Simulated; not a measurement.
# EuRbO2, a composed functional: a self-consistent calculation at fixed positions

Program: an electronic-structure code (development build), plane waves with its own PAW datasets. The cell is strained, with displaced atoms. It was generated, and needn't be a real material.

## Input

Lengths are in Å, energies in eV and positions fractional. Keys for the starting density, mixing and convergence are left out.

```yaml
crystal:
  lattice:
    - [3.483001, 0.084666, 0.038697]
    - [-1.668177, 3.117784, -0.026037]
    - [-1.646533, 0.996964, 6.399418]
  atoms:
    - { symbol: Eu, position: [0.467322, 0.515173, 0.488989], spin: 7.0 }
    - { symbol: Rb, position: [0.034096, 0.045196, 0.009378] }
    - { symbol: O, position: [0.162323, 0.743058, 0.623275] }
    - { symbol: O, position: [0.730446, 0.201972, 0.336913] }
kpoints:
  mp_grid: { grid: [6, 6, 3], shift: [0, 0, 0] }
magnetization:
  spin_polarized: true
scf:
  occupations: { method: fermi_dirac }
hamiltonian:
  pseudopotentials: { kind: paw }
  xc: { preset: r2scan0, exx: 0.091 }
basis:
  ecutwfc: 500
```

## Result

- Free energy: -13197.9823 eV per cell, -3299.4956 eV per atom (its zero depends on the PAW datasets)
- Energy extrapolated to zero smearing: -13197.9823 eV per cell
- Valence electrons: 38
- k-points at the start of the run: 56
- Spin: collinear
- Total spin moment of the cell: about 6.0 μB

Electrons near each atom are the smooth valence density's integral over a sphere (radii in Å: Eu 1.40, Rb 1.40, O 0.95). The spheres may overlap, only waves up to 11 Å⁻¹ are summed, and the values aren't ionic charges. The spin moments are the program's own, from other spheres that don't overlap.

| Atom | Electrons | Spin moment, μB |
|---|---|---|
| Eu 1 | 15.10 | 5.78 |
| Rb 2 | 7.50 | 0.00 |
| O 3 | 5.78 | -0.07 |
| O 4 | 5.74 | -0.06 |

Long-wave Fourier components of the smooth valence density, as its integral over the cell times exp(-iG·r), in electrons:

| h k l | d, Å | Re | Im |
|---|---|---|---|
| 0 0 1 | 6.420 | -14.5 | -2.36 |
| 0 0 2 | 3.210 | 12.3 | 0.33 |
| 0 1 0 | 3.118 | -4.46 | -0.10 |
| 1 0 0 | 3.079 | -3.49 | -2.25 |
| 0 1 1 | 2.996 | 5.91 | -3.97 |
| 1 0 -1 | 2.945 | 5.34 | -1.09 |
| 1 -1 -1 | 2.943 | -2.20 | -1.53 |
| 1 -1 0 | 2.871 | 4.40 | 1.63 |
| 0 1 -1 | 2.647 | 17.8 | -1.89 |
| 1 0 1 | 2.634 | 16.3 | 3.78 |
| 1 -1 -2 | 2.515 | 15.5 | 1.49 |
| 0 1 2 | 2.436 | 1.58 | 1.47 |
| 1 0 -2 | 2.400 | 2.10 | -0.21 |
| 1 -1 1 | 2.386 | 1.92 | -0.87 |

This state isn't known to be the ground state.
